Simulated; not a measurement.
# Ca2Ni2Sn2H2, a composed functional: a self-consistent calculation at fixed positions

Program: an electronic-structure code (development build), plane waves with its own PAW datasets. The cell is a known structure type with other elements put in, at an estimated volume. It was generated, and needn't be a real material.

## Input

Lengths are in Å, energies in eV and positions fractional. Keys for the starting density, mixing and convergence are left out.

```yaml
crystal:
  lattice:
    - [4.21044, 0.0, 0.0]
    - [0.0, 4.21044, 0.0]
    - [0.0, 0.0, 8.165789]
  atoms:
    - { symbol: Ca, position: [0.25, 0.25, 0.1507] }
    - { symbol: Ca, position: [0.75, 0.75, 0.8493] }
    - { symbol: Ni, position: [0.75, 0.25, 0.5] }
    - { symbol: Ni, position: [0.25, 0.75, 0.5] }
    - { symbol: Sn, position: [0.25, 0.25, 0.6605] }
    - { symbol: Sn, position: [0.75, 0.75, 0.3395] }
    - { symbol: H, position: [0.75, 0.25, 0.0] }
    - { symbol: H, position: [0.25, 0.75, 0.0] }
kpoints:
  mp_grid: { grid: [4, 4, 3], shift: [0.0, 0.0, 0.0] }
magnetization:
  spin_polarized: false
scf:
  occupations: { method: cold, width: 0.0169 }
  lower_state_search: "off"
hamiltonian:
  pseudopotentials: { kind: paw }
  xc: { exchange: slater, correlation: pbe }
basis:
  ecutwfc: 420
```

## Result

- Free energy: -26667.6235 eV per cell, -3333.4529 eV per atom (its zero depends on the PAW datasets)
- Energy extrapolated to zero smearing: -26667.6234 eV per cell
- Valence electrons: 86
- k-points at the start of the run: 12
- Spin: not polarised

Electrons near each atom are the smooth valence density's integral over a sphere (radii in Å: Ca 1.40, Ni 1.38, Sn 1.40, H 0.66). The spheres may overlap, only waves up to 11 Å⁻¹ are summed, and the values aren't ionic charges.

| Atom | Electrons |
|---|---|
| Ca 1 | 8.39 |
| Ca 2 | 8.39 |
| Ni 3 | 17.75 |
| Ni 4 | 17.75 |
| Sn 5 | 12.53 |
| Sn 6 | 12.53 |
| H 7 | 0.56 |
| H 8 | 0.56 |

Long-wave Fourier components of the smooth valence density, as its integral over the cell times exp(-iG·r), in electrons:

| h k l | d, Å | Re | Im |
|---|---|---|---|
| 0 0 1 | 8.166 | -35.8 | 0.00 |
| 0 0 2 | 4.083 | 19.2 | 0.00 |
| 0 1 1 | 3.742 | 5.61 | 0.00 |
| 0 1 -1 | 3.742 | -5.61 | 0.00 |
| 1 0 1 | 3.742 | 5.61 | 0.00 |
| 1 0 -1 | 3.742 | -5.61 | 0.00 |
| 1 1 0 | 2.977 | 1.29 | 0.00 |
| 1 -1 0 | 2.977 | -1.29 | 0.00 |
| 0 1 2 | 2.931 | -24.7 | 0.00 |
| 0 1 -2 | 2.931 | 24.7 | 0.00 |
| 1 0 2 | 2.931 | -24.7 | 0.00 |
| 1 0 -2 | 2.931 | 24.7 | 0.00 |
| 1 1 1 | 2.797 | -22.9 | 0.00 |
| 1 1 -1 | 2.797 | -22.9 | 0.00 |

This state isn't known to be the ground state.
